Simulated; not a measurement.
# F6Cs2Cu, r2SCAN: a self-consistent calculation at fixed positions

Program: an electronic-structure code (development build), plane waves with its own PAW datasets. The cell is strained, with displaced atoms. It was generated, and needn't be a real material.

## Input

Lengths are in Å, energies in eV and positions fractional. Keys for the starting density, mixing and convergence are left out.

```yaml
crystal:
  lattice:
    - [-3.169649, 3.16046, 4.476535]
    - [3.171793, -3.166761, 4.48251]
    - [3.176, 3.173112, -4.480993]
  atoms:
    - { symbol: F, position: [0.176367, 0.162902, 0.967717] }
    - { symbol: F, position: [0.80565, 0.753431, 0.992184] }
    - { symbol: F, position: [0.207268, 0.197986, 0.398828] }
    - { symbol: F, position: [0.218755, 0.821721, 0.997574] }
    - { symbol: F, position: [0.804272, 0.797446, 0.597208] }
    - { symbol: F, position: [0.812264, 0.188495, 0.006263] }
    - { symbol: Cs, position: [0.741071, 0.229469, 0.502388] }
    - { symbol: Cs, position: [0.232309, 0.72094, 0.451446] }
    - { symbol: Cu, position: [0.953014, 0.004532, 0.97948] }
kpoints:
  mp_grid: { grid: [4, 4, 4], shift: [0.5, 0.0, 0.5] }
magnetization:
  spin_polarized: false
scf:
  occupations: { method: fermi_dirac }
  lower_state_search: "off"
hamiltonian:
  pseudopotentials: { kind: paw }
  xc: r2scan
basis:
  ecutwfc: 500
```

## Result

- Free energy: -22860.8751 eV per cell, -2540.0972 eV per atom (its zero depends on the PAW datasets)
- Energy extrapolated to zero smearing: -22860.7879 eV per cell
- Valence electrons: 79
- k-points at the start of the run: 32
- Spin: not polarised

Electrons near each atom are the smooth valence density's integral over a sphere (radii in Å: F 0.96, Cs 1.40, Cu 1.40). The spheres may overlap, only waves up to 11 Å⁻¹ are summed, and the values aren't ionic charges.

| Atom | Electrons |
|---|---|
| F 1 | 6.70 |
| F 2 | 6.68 |
| F 3 | 6.66 |
| F 4 | 6.63 |
| F 5 | 6.73 |
| F 6 | 7.08 |
| Cs 7 | 6.69 |
| Cs 8 | 6.70 |
| Cu 9 | 21.89 |

Long-wave Fourier components of the smooth valence density, as its integral over the cell times exp(-iG·r), in electrons:

| h k l | d, Å | Re | Im |
|---|---|---|---|
| 0 1 0 | 5.181 | 29.3 | 0.42 |
| 1 0 -1 | 5.178 | 29.8 | 1.81 |
| 0 1 -1 | 5.175 | 27.3 | -2.20 |
| 1 0 0 | 5.168 | 29.2 | 4.54 |
| 0 0 1 | 4.488 | 20.7 | 1.90 |
| 1 1 -1 | 4.479 | 20.5 | -2.68 |
| 1 -1 0 | 4.479 | 20.4 | 3.30 |
| 1 -1 -1 | 3.174 | 13.5 | -1.26 |
| 1 1 -2 | 3.171 | 13.1 | -1.60 |
| 1 1 0 | 3.170 | 14.0 | 1.41 |
| 0 2 -1 | 3.169 | 15.5 | -4.90 |
| 1 -1 1 | 3.167 | 13.1 | 6.90 |
| 2 0 -1 | 3.165 | 13.0 | 7.49 |
| 1 0 -2 | 2.707 | 8.77 | 0.65 |

This state isn't known to be the ground state.
